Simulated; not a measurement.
# PdK2C2O6, RPBE: a self-consistent calculation at fixed positions

Program: an electronic-structure code (development build), plane waves with its own PAW datasets. The cell is a known structure type with other elements put in, at an estimated volume. It was generated, and needn't be a real material.

## Input

Lengths are in Å, energies in eV and positions fractional. Keys for the starting density, mixing and convergence are left out.

```yaml
crystal:
  lattice:
    - [2.65928679, 4.60601439, 0.0]
    - [-2.65928679, 4.60601439, 0.0]
    - [0.0, -3.07067558, 5.97103899]
  atoms:
    - { symbol: Pd, position: [0.0, 0.0, 0.0] }
    - { symbol: K, position: [0.213, 0.213, 0.639] }
    - { symbol: K, position: [0.787, 0.787, 0.361] }
    - { symbol: C, position: [0.586, 0.586, 0.758] }
    - { symbol: C, position: [0.414, 0.414, 0.242] }
    - { symbol: O, position: [0.724, 0.31, 0.758] }
    - { symbol: O, position: [0.724, 0.724, 0.758] }
    - { symbol: O, position: [0.31, 0.724, 0.758] }
    - { symbol: O, position: [0.276, 0.69, 0.242] }
    - { symbol: O, position: [0.69, 0.276, 0.242] }
    - { symbol: O, position: [0.276, 0.276, 0.242] }
kpoints:
  mp_grid: { grid: [4, 4, 3], shift: [0.5, 0.5, 0.0] }
magnetization:
  spin_polarized: false
scf:
  occupations: { method: fermi_dirac, width: 0.0371 }
  lower_state_search: "off"
hamiltonian:
  pseudopotentials: { kind: paw }
  xc: rpbe
basis:
  ecutwfc: 420
```

## Result

- Free energy: -13983.3452 eV per cell, -1271.2132 eV per atom (its zero depends on the PAW datasets)
- Energy extrapolated to zero smearing: -13983.3368 eV per cell
- Valence electrons: 80
- k-points at the start of the run: 16
- Spin: not polarised

Electrons near each atom are the smooth valence density's integral over a sphere (radii in Å: Pd 1.40, K 1.40, C 1.06, O 0.95). The spheres may overlap, only waves up to 11 Å⁻¹ are summed, and the values aren't ionic charges.

| Atom | Electrons |
|---|---|
| Pd 1 | 16.83 |
| K 2 | 7.88 |
| K 3 | 7.88 |
| C 4 | 6.16 |
| C 5 | 6.16 |
| O 6 | 5.97 |
| O 7 | 5.97 |
| O 8 | 5.97 |
| O 9 | 5.97 |
| O 10 | 5.97 |
| O 11 | 5.97 |

Long-wave Fourier components of the smooth valence density, as its integral over the cell times exp(-iG·r), in electrons:

| h k l | d, Å | Re | Im |
|---|---|---|---|
| 0 0 1 | 5.971 | 8.19 | 0.00 |
| 0 1 0 | 4.461 | 5.34 | 0.00 |
| 1 1 -1 | 4.461 | 5.34 | 0.00 |
| 1 0 0 | 4.461 | 5.34 | 0.00 |
| 1 1 0 | 4.096 | 15.5 | 0.00 |
| 0 1 -1 | 4.096 | 15.5 | 0.00 |
| 1 0 -1 | 4.096 | 15.5 | 0.00 |
| 0 1 1 | 3.211 | 6.13 | 0.00 |
| 1 0 1 | 3.211 | 6.13 | 0.00 |
| 1 1 -2 | 3.211 | 6.12 | 0.00 |
| 0 0 2 | 2.986 | -21.2 | 0.00 |
| 1 1 1 | 2.828 | 30.1 | 0.00 |
| 0 1 -2 | 2.828 | 30.1 | 0.00 |
| 1 0 -2 | 2.828 | 30.1 | 0.00 |

This state isn't known to be the ground state.
